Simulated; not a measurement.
# Pd3Cm, PBE: a self-consistent calculation at fixed positions

Program: an electronic-structure code (development build), plane waves with its own PAW datasets. The cell matches entry 1524326 of the Crystallography Open Database, at 1.006 times its volume per atom.

## Input

Lengths are in Å, energies in eV and positions fractional. Keys for the starting density, mixing and convergence are left out.

```yaml
crystal:
  lattice:
    - [4.15532216, 0.0, 0.0]
    - [0.0, 4.15532216, 0.0]
    - [0.0, 0.0, 4.15532216]
  atoms:
    - { symbol: Pd, position: [0.0, 0.5, 0.5], spin: 1, spin_axis: [0.44721, 0.0, 0.89443] }
    - { symbol: Pd, position: [0.5, 0.0, 0.5], spin: 1, spin_axis: [0.44721, 0.0, -0.89443] }
    - { symbol: Pd, position: [0.5, 0.5, 0.0], spin: 1, spin_axis: [0.44721, 0.0, 0.89443] }
    - { symbol: Cm, position: [0.0, 0.0, 0.0], spin: 7, spin_axis: [0.44721, 0.0, -0.89443] }
kpoints:
  mp_grid: { grid: [4, 4, 4], shift: [0.5, 0.5, 0.5] }
magnetization:
  noncollinear: true
  spin_orbit: false
scf:
  occupations: { method: fermi_dirac }
hamiltonian:
  pseudopotentials: { kind: paw }
  xc: pbe
basis:
  ecutwfc: 420
```

## Result

- Free energy: -37115.9472 eV per cell, -9278.9868 eV per atom (its zero depends on the PAW datasets)
- Energy extrapolated to zero smearing: -37115.8842 eV per cell
- Valence electrons: 72
- k-points at the start of the run: 6
- Spin: spinor wavefunctions
- Total spin moment of the cell: about (3.2, 0.0, -6.3) μB

Electrons near each atom are the smooth valence density's integral over a sphere (radii in Å: Pd 1.40, Cm 1.40). The spheres may overlap, only waves up to 11 Å⁻¹ are summed, and the values aren't ionic charges. The spin moments are the program's own, under a smooth weight round each atom that overlaps its neighbours', so an atom can show some of a neighbour's spin and they needn't add up to the total.

| Atom | Electrons | Spin moment (x, y, z), μB |
|---|---|---|
| Pd 1 | 17.31 | 0.03, 0.00, -0.05 |
| Pd 2 | 17.31 | 0.03, 0.00, -0.05 |
| Pd 3 | 17.31 | 0.03, 0.00, -0.05 |
| Cm 4 | 15.51 | 2.77, 0.00, -5.44 |

Long-wave Fourier components of the smooth valence density, as its integral over the cell times exp(-iG·r), in electrons:

| h k l | d, Å | Re | Im |
|---|---|---|---|
| 0 0 1 | 4.155 | -1.73 | 0.00 |
| 0 1 0 | 4.155 | -1.73 | 0.00 |
| 1 0 0 | 4.155 | -1.73 | 0.00 |
| 0 1 1 | 2.938 | -2.09 | 0.00 |
| 0 1 -1 | 2.938 | -2.09 | 0.00 |
| 1 0 1 | 2.938 | -2.09 | 0.00 |
| 1 0 -1 | 2.938 | -2.09 | 0.00 |
| 1 1 0 | 2.938 | -2.09 | 0.00 |
| 1 -1 0 | 2.938 | -2.09 | 0.00 |
| 1 1 1 | 2.399 | 35.4 | 0.00 |
| 1 1 -1 | 2.399 | 35.4 | 0.00 |
| 1 -1 1 | 2.399 | 35.4 | 0.00 |
| 1 -1 -1 | 2.399 | 35.4 | 0.00 |
| 0 0 2 | 2.078 | 29.3 | 0.00 |

This state isn't known to be the ground state. An open f shell has many self-consistent states, and a run often ends in a higher one.
